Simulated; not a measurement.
# TeLu2MgF12, PBE: a self-consistent calculation at fixed positions

Program: an electronic-structure code (development build), plane waves with its own PAW datasets. The cell is a known structure type with other elements put in, then strained and with its atoms displaced. It was generated, and needn't be a real material.

## Input

Lengths are in Å, energies in eV and positions fractional. Keys for the starting density, mixing and convergence are left out.

```yaml
crystal:
  lattice:
    - [3.021776, 5.221498, -0.018256]
    - [-3.009076, 5.214166, 0.018458]
    - [-0.067122, 0.000214, 10.798249]
  atoms:
    - { symbol: Te, position: [0.029901, 0.978433, 0.994509] }
    - { symbol: Lu, position: [0.32385, 0.36602, 0.004542] }
    - { symbol: Lu, position: [0.647817, 0.682285, 0.996396] }
    - { symbol: Mg, position: [0.008203, 0.994828, 0.494426] }
    - { symbol: F, position: [0.313509, 0.677497, 0.113163] }
    - { symbol: F, position: [0.024354, 0.3023, 0.101956] }
    - { symbol: F, position: [0.699055, 0.998583, 0.094625] }
    - { symbol: F, position: [0.014231, 0.706202, 0.905223] }
    - { symbol: F, position: [0.712023, 0.281743, 0.908393] }
    - { symbol: F, position: [0.321808, 0.978527, 0.8904] }
    - { symbol: F, position: [0.281066, 0.697639, 0.38679] }
    - { symbol: F, position: [0.009726, 0.287277, 0.359233] }
    - { symbol: F, position: [0.700235, 0.004252, 0.399123] }
    - { symbol: F, position: [0.991345, 0.707644, 0.626374] }
    - { symbol: F, position: [0.691305, 0.302822, 0.628928] }
    - { symbol: F, position: [0.330968, 0.006664, 0.632002] }
kpoints:
  mp_grid: { grid: [4, 4, 2], shift: [0.5, 0.5, 0.0] }
magnetization:
  spin_polarized: false
scf:
  occupations: { method: fermi_dirac }
  lower_state_search: "off"
hamiltonian:
  pseudopotentials: { kind: paw }
  xc: pbe
basis:
  ecutwfc: 420
```

## Result

- Free energy: -48061.0729 eV per cell, -3003.8171 eV per atom (its zero depends on the PAW datasets)
- Energy extrapolated to zero smearing: -48060.6381 eV per cell
- Valence electrons: 160
- k-points at the start of the run: 16
- Spin: not polarised

Electrons near each atom are the smooth valence density's integral over a sphere (radii in Å: Te 1.40, Lu 1.40, Mg 1.40, F 0.96). The spheres may overlap, only waves up to 11 Å⁻¹ are summed, and the values aren't ionic charges.

| Atom | Electrons |
|---|---|
| Te 1 | 14.32 |
| Lu 2 | 22.80 |
| Lu 3 | 22.75 |
| Mg 4 | 8.79 |
| F 5 | 6.72 |
| F 6 | 6.67 |
| F 7 | 6.68 |
| F 8 | 6.77 |
| F 9 | 6.71 |
| F 10 | 6.71 |
| F 11 | 6.51 |
| F 12 | 6.49 |
| F 13 | 6.50 |
| F 14 | 6.48 |
| F 15 | 6.46 |
| F 16 | 6.46 |

Long-wave Fourier components of the smooth valence density, as its integral over the cell times exp(-iG·r), in electrons:

| h k l | d, Å | Re | Im |
|---|---|---|---|
| 0 0 1 | 10.798 | 56.2 | 0.62 |
| 0 0 2 | 5.399 | 76.2 | 0.40 |
| 1 0 0 | 5.227 | 6.74 | -5.69 |
| 1 1 0 | 5.218 | 11.5 | 3.22 |
| 0 1 0 | 5.216 | 8.51 | 5.51 |
| 1 0 -1 | 4.724 | -14.1 | -1.92 |
| 0 1 1 | 4.716 | -20.8 | 7.18 |
| 1 1 1 | 4.698 | -12.2 | -0.94 |
| 1 1 -1 | 4.698 | -13.0 | -0.09 |
| 1 0 1 | 4.685 | -19.1 | -6.75 |
| 0 1 -1 | 4.677 | -16.5 | 1.53 |
| 1 0 -2 | 3.775 | -1.16 | -4.30 |
| 0 1 2 | 3.771 | -2.11 | 9.92 |
| 1 1 2 | 3.752 | 6.40 | 9.54 |

This state isn't known to be the ground state.
